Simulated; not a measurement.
# Li2Tm2O4, r2SCAN +U: a self-consistent calculation at fixed positions

Program: an electronic-structure code (development build), plane waves with its own PAW datasets. The cell is a known structure type with other elements put in, at an estimated volume. It was generated, and needn't be a real material.

## Input

Lengths are in Å, energies in eV and positions fractional. Keys for the starting density, mixing and convergence are left out.

```yaml
crystal:
  lattice:
    - [0.0, 3.65543674, 5.17437089]
    - [-1.58285306, 2.74157954, 0.0]
    - [3.16570612, 1.82772234, -5.17437089]
  atoms:
    - { symbol: Li, position: [0.0, 0.0, 0.5] }
    - { symbol: Li, position: [0.5, 0.0, 0.0] }
    - { symbol: Tm, position: [0.0, 0.0, 0.0], spin: 2.0 }
    - { symbol: Tm, position: [0.5, 0.0, 0.5], spin: -2.0 }
    - { symbol: O, position: [0.028, 0.472, 0.236] }
    - { symbol: O, position: [0.528, 0.472, 0.736] }
    - { symbol: O, position: [0.472, 0.528, 0.264] }
    - { symbol: O, position: [0.972, 0.528, 0.764] }
kpoints:
  mp_grid: { grid: [4, 7, 4], shift: [0.5, 0.0, 0.0] }
magnetization:
  spin_polarized: true
scf:
  occupations: { method: fermi_dirac }
hamiltonian:
  pseudopotentials: { kind: paw }
  xc: r2scan
  hubbard:
    projectors: all-electron-ortho-atomic
    sites: [{ species: Tm, l: f, u_eff: 2.24 }]
basis:
  ecutwfc: 500
```

## Result

- Free energy: -28542.5139 eV per cell, -3567.8142 eV per atom (its zero depends on the PAW datasets)
- Energy extrapolated to zero smearing: -28542.5139 eV per cell
- Valence electrons: 76
- k-points at the start of the run: 56
- Spin: collinear
- Total spin moment of the cell: about 0.0 μB

Electrons near each atom are the smooth valence density's integral over a sphere (radii in Å: Li 1.40, Tm 1.40, O 0.95). The spheres may overlap, only waves up to 11 Å⁻¹ are summed, and the values aren't ionic charges. The spin moments are the program's own, from other spheres that don't overlap.

| Atom | Electrons | Spin moment, μB |
|---|---|---|
| Li 1 | 2.72 | 0.00 |
| Li 2 | 2.72 | 0.00 |
| Tm 3 | 21.56 | 1.95 |
| Tm 4 | 21.56 | -1.95 |
| O 5 | 5.84 | 0.00 |
| O 6 | 5.84 | 0.00 |
| O 7 | 5.84 | 0.00 |
| O 8 | 5.84 | 0.00 |

Long-wave Fourier components of the smooth valence density, as the integral over the cell of the density times exp(-iG·r), in electrons:

| h k l | d, Å | Re | Im |
|---|---|---|---|
| 1 0 -1 | 5.174 | 40.4 | 0.00 |
| 1 0 1 | 2.700 | 24.3 | 0.00 |
| 1 1 1 | 2.700 | 24.3 | 0.00 |
| 1 1 -1 | 2.700 | 24.3 | 0.00 |
| 2 0 -2 | 2.587 | 17.8 | 0.00 |
| 0 0 2 | 2.585 | 15.7 | 0.00 |
| 2 1 0 | 2.585 | 15.7 | 0.00 |
| 0 1 0 | 2.585 | 15.7 | 0.00 |
| 2 0 0 | 2.239 | 42.1 | 0.00 |
| 0 1 2 | 2.239 | 42.0 | 0.00 |
| 2 1 -2 | 2.239 | 42.1 | 0.00 |
| 1 0 -3 | 2.055 | 15.1 | 0.00 |
| 3 1 -1 | 2.055 | 15.1 | 0.00 |
| 1 -1 -1 | 2.055 | 15.1 | 0.00 |

This state isn't known to be the ground state. An open f shell has many self-consistent states, and a run often ends in a higher one.
